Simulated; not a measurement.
# V4Hf6Ga6, PBE: a self-consistent calculation at fixed positions

Program: an electronic-structure code (development build), plane waves with its own PAW datasets. The cell is disordered. It was generated, and needn't be a real material.

## Input

Lengths are in Å, energies in eV and positions fractional. Keys for the starting density, mixing and convergence are left out.

```yaml
crystal:
  lattice:
    - [6.934231, 0.524269, -0.664264]
    - [1.15316, 7.281737, 0.670503]
    - [0.084715, -0.120101, 5.724758]
  atoms:
    - { symbol: V, position: [0.319226, 0.463806, 0.01907] }
    - { symbol: V, position: [0.723306, 0.766837, 0.434635] }
    - { symbol: V, position: [0.686396, 0.845152, 0.968624] }
    - { symbol: V, position: [0.942042, 0.499413, 0.096226] }
    - { symbol: Hf, position: [0.349963, 0.805366, 0.180282] }
    - { symbol: Hf, position: [0.075695, 0.149208, 0.345547] }
    - { symbol: Hf, position: [0.63769, 0.423022, 0.360558] }
    - { symbol: Hf, position: [0.223586, 0.469672, 0.480984] }
    - { symbol: Hf, position: [0.831908, 0.138473, 0.735309] }
    - { symbol: Hf, position: [0.041252, 0.752814, 0.768693] }
    - { symbol: Ga, position: [0.730903, 0.078694, 0.246846] }
    - { symbol: Ga, position: [0.643414, 0.452246, 0.86662] }
    - { symbol: Ga, position: [0.279048, 0.977043, 0.732565] }
    - { symbol: Ga, position: [0.467152, 0.182907, 0.831747] }
    - { symbol: Ga, position: [0.439997, 0.693065, 0.627478] }
    - { symbol: Ga, position: [0.448871, 0.145741, 0.434285] }
kpoints:
  mp_grid: { grid: [3, 3, 3], shift: [0.5, 0.0, 0.0] }
magnetization:
  spin_polarized: false
scf:
  occupations: { method: fermi_dirac }
  lower_state_search: "off"
hamiltonian:
  pseudopotentials: { kind: paw }
  xc: pbe
basis:
  ecutwfc: 420
```

## Result

- Free energy: -128668.5674 eV per cell, -8041.7855 eV per atom (its zero depends on the PAW datasets)
- Energy extrapolated to zero smearing: -128668.3012 eV per cell
- Valence electrons: 286
- k-points at the start of the run: 14
- Spin: not polarised

Electrons near each atom are the smooth valence density's integral over a sphere (radii in Å: V 1.40, Hf 1.40, Ga 1.40). The spheres may overlap, only waves up to 11 Å⁻¹ are summed, and the values aren't ionic charges.

| Atom | Electrons |
|---|---|
| V 1 | 12.37 |
| V 2 | 12.21 |
| V 3 | 12.23 |
| V 4 | 12.19 |
| Hf 5 | 24.09 |
| Hf 6 | 24.20 |
| Hf 7 | 24.27 |
| Hf 8 | 24.21 |
| Hf 9 | 24.16 |
| Hf 10 | 24.20 |
| Ga 11 | 12.55 |
| Ga 12 | 12.55 |
| Ga 13 | 12.62 |
| Ga 14 | 12.59 |
| Ga 15 | 12.73 |
| Ga 16 | 12.66 |

Long-wave Fourier components of the smooth valence density, as its integral over the cell times exp(-iG·r), in electrons:

| h k l | d, Å | Re | Im |
|---|---|---|---|
| 0 1 0 | 7.191 | -3.05 | -4.68 |
| 1 0 0 | 6.780 | -15.3 | -5.95 |
| 0 0 1 | 5.683 | -25.0 | -2.33 |
| 1 1 0 | 5.610 | 32.4 | 6.15 |
| 0 1 1 | 4.675 | -9.02 | 37.2 |
| 1 0 -1 | 4.588 | 4.05 | -1.91 |
| 1 -1 0 | 4.454 | -8.11 | 9.92 |
| 0 1 -1 | 4.270 | 17.5 | 8.61 |
| 1 0 1 | 4.154 | -5.76 | 24.8 |
| 1 1 -1 | 4.014 | 31.7 | -8.31 |
| 1 1 1 | 3.971 | -38.4 | 14.2 |
| 1 -1 -1 | 3.737 | -42.5 | -5.88 |
| 0 2 0 | 3.595 | -2.54 | -9.79 |
| 1 2 0 | 3.525 | 2.18 | -28.7 |

This state isn't known to be the ground state.
